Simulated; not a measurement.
# Cr2O2Cs6, r2SCAN: a self-consistent calculation at fixed positions

Program: an electronic-structure code (development build), plane waves with its own PAW datasets. The cell is a known structure type with other elements put in, at an estimated volume. It was generated, and needn't be a real material.

## Input

Lengths are in Å, energies in eV and positions fractional. Keys for the starting density, mixing and convergence are left out.

```yaml
crystal:
  lattice:
    - [5.60817942, 0.0, 0.0]
    - [0.0, 5.60817942, 0.0]
    - [0.0, 0.0, 11.21635884]
  atoms:
    - { symbol: Cr, position: [0.0, 0.0, 0.0], spin: 3.0 }
    - { symbol: Cr, position: [0.0, 0.0, 0.5], spin: 3.0 }
    - { symbol: O, position: [0.5, 0.5, 0.25] }
    - { symbol: O, position: [0.5, 0.5, 0.75] }
    - { symbol: Cs, position: [0.5, 0.5, 0.0] }
    - { symbol: Cs, position: [0.5, 0.5, 0.5] }
    - { symbol: Cs, position: [0.0, 0.5, 0.25] }
    - { symbol: Cs, position: [0.0, 0.5, 0.75] }
    - { symbol: Cs, position: [0.5, 0.0, 0.25] }
    - { symbol: Cs, position: [0.5, 0.0, 0.75] }
kpoints:
  mp_grid: { grid: [3, 3, 2], shift: [0.5, 0.5, 0.5] }
magnetization:
  spin_polarized: true
scf:
  occupations: { method: cold, width: 0.2828 }
hamiltonian:
  pseudopotentials: { kind: paw }
  xc: r2scan
basis:
  ecutwfc: 500
```

## Result

- Free energy: -42014.0586 eV per cell, -4201.4059 eV per atom (its zero depends on the PAW datasets)
- Energy extrapolated to zero smearing: -42014.1016 eV per cell
- Valence electrons: 94
- k-points at the start of the run: 3
- Spin: collinear
- Total spin moment of the cell: about 9.8 μB

Electrons near each atom are the smooth valence density's integral over a sphere (radii in Å: Cr 1.40, O 0.95, Cs 1.40). The spheres may overlap, only waves up to 11 Å⁻¹ are summed, and the values aren't ionic charges. The spin moments are the program's own, from other spheres that don't overlap.

| Atom | Electrons | Spin moment, μB |
|---|---|---|
| Cr 1 | 12.87 | 4.80 |
| Cr 2 | 12.87 | 4.80 |
| O 3 | 5.60 | -0.22 |
| O 4 | 5.60 | -0.22 |
| Cs 5 | 6.71 | -0.01 |
| Cs 6 | 6.71 | -0.01 |
| Cs 7 | 6.73 | 0.01 |
| Cs 8 | 6.73 | 0.01 |
| Cs 9 | 6.73 | 0.01 |
| Cs 10 | 6.73 | 0.01 |

Long-wave Fourier components of the smooth valence density, as its integral over the cell times exp(-iG·r), in electrons:

| h k l | d, Å | Re | Im |
|---|---|---|---|
| 0 1 0 | 5.608 | 0.06 | 0.00 |
| 1 0 0 | 5.608 | 0.06 | 0.00 |
| 0 1 2 | 3.966 | 23.8 | 0.00 |
| 0 1 -2 | 3.966 | 23.8 | 0.00 |
| 1 0 2 | 3.966 | 23.8 | 0.00 |
| 1 0 -2 | 3.966 | 23.8 | 0.00 |
| 1 1 0 | 3.966 | 23.6 | 0.00 |
| 1 -1 0 | 3.966 | 23.6 | 0.00 |
| 1 1 2 | 3.238 | 30.8 | 0.00 |
| 1 1 -2 | 3.238 | 30.8 | 0.00 |
| 1 -1 2 | 3.238 | 30.8 | 0.00 |
| 1 -1 -2 | 3.238 | 30.8 | 0.00 |
| 0 0 4 | 2.804 | 42.4 | 0.00 |
| 0 2 0 | 2.804 | 42.3 | 0.00 |

This state isn't known to be the ground state.
